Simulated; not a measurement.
# Sn2Hf2Ru2, PBE: a self-consistent calculation at fixed positions

Program: an electronic-structure code (development build), plane waves with its own PAW datasets. The cell is disordered. It was generated, and needn't be a real material.

## Input

Lengths are in Å, energies in eV and positions fractional. Keys for the starting density, mixing and convergence are left out.

```yaml
crystal:
  lattice:
    - [5.549984, -0.448581, -0.3062]
    - [-0.129833, 5.111842, 0.075987]
    - [0.527259, 0.320945, 4.706499]
  atoms:
    - { symbol: Sn, position: [0.585095, 0.051618, 0.607382] }
    - { symbol: Sn, position: [0.987622, 0.555309, 0.188427] }
    - { symbol: Hf, position: [0.613903, 0.556342, 0.815958] }
    - { symbol: Hf, position: [0.052321, 0.294842, 0.709363] }
    - { symbol: Ru, position: [0.432592, 0.454406, 0.322255] }
    - { symbol: Ru, position: [0.127534, 0.039014, 0.220614] }
kpoints:
  mp_grid: { grid: [3, 4, 4], shift: [0.5, 0.0, 0.5] }
magnetization:
  spin_polarized: false
scf:
  occupations: { method: fermi_dirac }
  lower_state_search: "off"
hamiltonian:
  pseudopotentials: { kind: paw }
  xc: pbe
basis:
  ecutwfc: 420
```

## Result

- Free energy: -55245.5943 eV per cell, -9207.5990 eV per atom (its zero depends on the PAW datasets)
- Energy extrapolated to zero smearing: -55245.4974 eV per cell
- Valence electrons: 112
- k-points at the start of the run: 24
- Spin: not polarised

Electrons near each atom are the smooth valence density's integral over a sphere (radii in Å: Sn 1.40, Hf 1.40, Ru 1.40). The spheres may overlap, only waves up to 11 Å⁻¹ are summed, and the values aren't ionic charges.

| Atom | Electrons |
|---|---|
| Sn 1 | 12.44 |
| Sn 2 | 12.61 |
| Hf 3 | 24.21 |
| Hf 4 | 24.13 |
| Ru 5 | 15.34 |
| Ru 6 | 15.07 |

Long-wave Fourier components of the smooth valence density, as its integral over the cell times exp(-iG·r), in electrons:

| h k l | d, Å | Re | Im |
|---|---|---|---|
| 1 0 0 | 5.535 | 3.00 | -1.02 |
| 0 1 0 | 5.066 | -26.7 | -20.3 |
| 0 0 1 | 4.723 | -4.45 | 13.1 |
| 1 -1 0 | 3.963 | 22.8 | 6.37 |
| 1 0 1 | 3.704 | -14.9 | -4.18 |
| 0 1 1 | 3.612 | 1.61 | 2.67 |
| 1 1 0 | 3.546 | -2.85 | -25.4 |
| 1 0 -1 | 3.491 | 24.7 | 11.4 |
| 0 1 -1 | 3.316 | -19.6 | 20.1 |
| 1 -1 -1 | 3.073 | 26.5 | -11.9 |
| 1 -1 1 | 3.000 | -12.1 | -10.2 |
| 1 1 1 | 2.980 | 27.9 | -20.1 |
| 2 0 0 | 2.768 | 32.1 | -34.0 |
| 1 1 -1 | 2.711 | -17.5 | -1.51 |

This state isn't known to be the ground state.
